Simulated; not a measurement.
# KAuF6, r2SCAN: a self-consistent calculation at fixed positions

Program: an electronic-structure code (development build), plane waves with its own PAW datasets. The cell is strained, with displaced atoms. It was generated, and needn't be a real material.

## Input

Lengths are in Å, energies in eV and positions fractional. Keys for the starting density, mixing and convergence are left out.

```yaml
crystal:
  lattice:
    - [3.870232, 2.280562, 2.548281]
    - [-3.733582, 2.151154, 2.453078]
    - [-0.043746, -4.390661, 2.464245]
  atoms:
    - { symbol: K, position: [0.490432, 0.506256, 0.492706] }
    - { symbol: Au, position: [0.010064, 0.997994, 0.980565] }
    - { symbol: F, position: [0.294887, 0.309702, 0.948961] }
    - { symbol: F, position: [0.951698, 0.274086, 0.259393] }
    - { symbol: F, position: [0.266187, 0.948736, 0.297002] }
    - { symbol: F, position: [0.052516, 0.700837, 0.727643] }
    - { symbol: F, position: [0.71768, 0.721467, 0.015503] }
    - { symbol: F, position: [0.698952, 0.041083, 0.716376] }
kpoints:
  mp_grid: { grid: [4, 4, 4], shift: [0.0, 0.0, 0.5] }
magnetization:
  spin_polarized: false
scf:
  occupations: { method: gaussian, width: 0.0926 }
  lower_state_search: "off"
hamiltonian:
  pseudopotentials: { kind: paw }
  xc: r2scan
basis:
  ecutwfc: 500
```

## Result

- Free energy: -19559.8756 eV per cell, -2444.9845 eV per atom (its zero depends on the PAW datasets)
- Energy extrapolated to zero smearing: -19559.8756 eV per cell
- Valence electrons: 70
- k-points at the start of the run: 32
- Spin: not polarised

Electrons near each atom are the smooth valence density's integral over a sphere (radii in Å: K 1.40, Au 1.40, F 0.96). The spheres may overlap, only waves up to 11 Å⁻¹ are summed, and the values aren't ionic charges.

| Atom | Electrons |
|---|---|
| K 1 | 7.81 |
| Au 2 | 18.37 |
| F 3 | 6.63 |
| F 4 | 6.69 |
| F 5 | 6.65 |
| F 6 | 6.72 |
| F 7 | 6.66 |
| F 8 | 6.65 |

Long-wave Fourier components of the smooth valence density, as the integral over the cell of the density times exp(-iG·r), in electrons:

| h k l | d, Å | Re | Im |
|---|---|---|---|
| 1 0 0 | 5.048 | 14.8 | -1.72 |
| 0 0 1 | 4.920 | 16.1 | 2.99 |
| 0 1 0 | 4.860 | 14.1 | 0.93 |
| 1 0 -1 | 3.866 | 21.2 | 0.48 |
| 1 -1 0 | 3.799 | 19.3 | 0.43 |
| 0 1 -1 | 3.755 | 19.4 | -0.82 |
| 1 1 0 | 3.263 | 9.60 | 1.08 |
| 1 0 1 | 3.258 | 9.37 | 0.63 |
| 0 1 1 | 3.222 | 6.27 | 0.32 |
| 1 1 -1 | 3.031 | 19.0 | 2.32 |
| 1 -1 -1 | 3.020 | 18.5 | -0.70 |
| 1 -1 1 | 2.994 | 18.4 | 0.79 |
| 2 0 0 | 2.524 | 4.19 | -2.21 |
| 1 1 1 | 2.488 | -23.0 | -1.33 |

This state isn't known to be the ground state.
